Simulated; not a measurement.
# Sn4SrF2, a composed functional: a self-consistent calculation at fixed positions

Program: an electronic-structure code (development build), plane waves with its own PAW datasets. The cell is a crystal's, with a point defect. It was generated, and needn't be a real material.

## Input

Lengths are in Å, energies in eV and positions fractional. Keys for the starting density, mixing and convergence are left out.

```yaml
crystal:
  lattice:
    - [4.515108, -0.012297, 0.034183]
    - [2.283856, -9.955158, -0.177463]
    - [-0.033809, -0.089963, -4.677109]
  atoms:
    - { symbol: Sn, position: [0.045895, 0.930458, 0.724869] }
    - { symbol: Sn, position: [0.948314, 0.087882, 0.220476] }
    - { symbol: Sr, position: [0.600409, 0.773878, 0.283682] }
    - { symbol: Sn, position: [0.722927, 0.504103, 0.686095] }
    - { symbol: Sn, position: [0.220113, 0.505179, 0.219311] }
    - { symbol: F, position: [0.202874, 0.65213, 0.754033] }
    - { symbol: F, position: [0.847988, 0.342374, 0.228567] }
kpoints:
  mp_grid: { grid: [3, 1, 2], shift: [0, 0, 0] }
magnetization:
  spin_polarized: false
scf:
  occupations: { method: fermi_dirac, width: 0.0487 }
hamiltonian:
  pseudopotentials: { kind: paw }
  xc: { exchange: pbesol, correlation: pbesol, exx: { coeff: 0.374 } }
total_charge: 1
basis:
  ecutwfc: 420
```

## Result

The hybrid ran on the mesh above. Its free energy and density were then corrected to a 4×2×4 mesh, by adding the change that a PBEsol run showed between the two meshes.

- Free energy: -29074.1527 eV per cell, -4153.4504 eV per atom (its zero depends on the PAW datasets)
- Valence electrons: 79
- k-points at the start of the run: 4
- Spin: not polarised

Electrons near each atom are the smooth valence density's integral over a sphere (radii in Å: Sn 1.40, Sr 1.40, F 0.96). The spheres may overlap, only waves up to 11 Å⁻¹ are summed, and the values aren't ionic charges.

| Atom | Electrons |
|---|---|
| Sn 1 | 12.18 |
| Sn 2 | 11.99 |
| Sr 3 | 7.93 |
| Sn 4 | 11.92 |
| Sn 5 | 11.90 |
| F 6 | 6.69 |
| F 7 | 6.66 |

Long-wave Fourier components of the smooth valence density, as its integral over the cell times exp(-iG·r), in electrons:

| h k l | d, Å | Re | Im |
|---|---|---|---|
| 0 1 0 | 9.943 | -9.49 | 8.19 |
| 0 2 0 | 4.972 | 22.7 | -0.64 |
| 0 0 1 | 4.674 | -2.32 | -6.85 |
| 1 1 0 | 4.408 | 22.3 | -6.28 |
| 1 0 0 | 4.397 | 20.6 | 3.32 |
| 0 1 1 | 4.295 | -12.3 | -3.38 |
| 0 1 -1 | 4.168 | 14.9 | -3.96 |
| 1 2 0 | 3.742 | 6.28 | -4.46 |
| 1 -1 0 | 3.721 | 3.85 | 7.87 |
| 0 2 1 | 3.473 | -3.76 | 4.42 |
| 0 2 -1 | 3.341 | 1.03 | -8.33 |
| 0 3 0 | 3.314 | -6.96 | -2.34 |
| 1 0 -1 | 3.240 | 0.25 | -3.71 |
| 1 1 -1 | 3.217 | 1.08 | -2.87 |

This state isn't known to be the ground state.
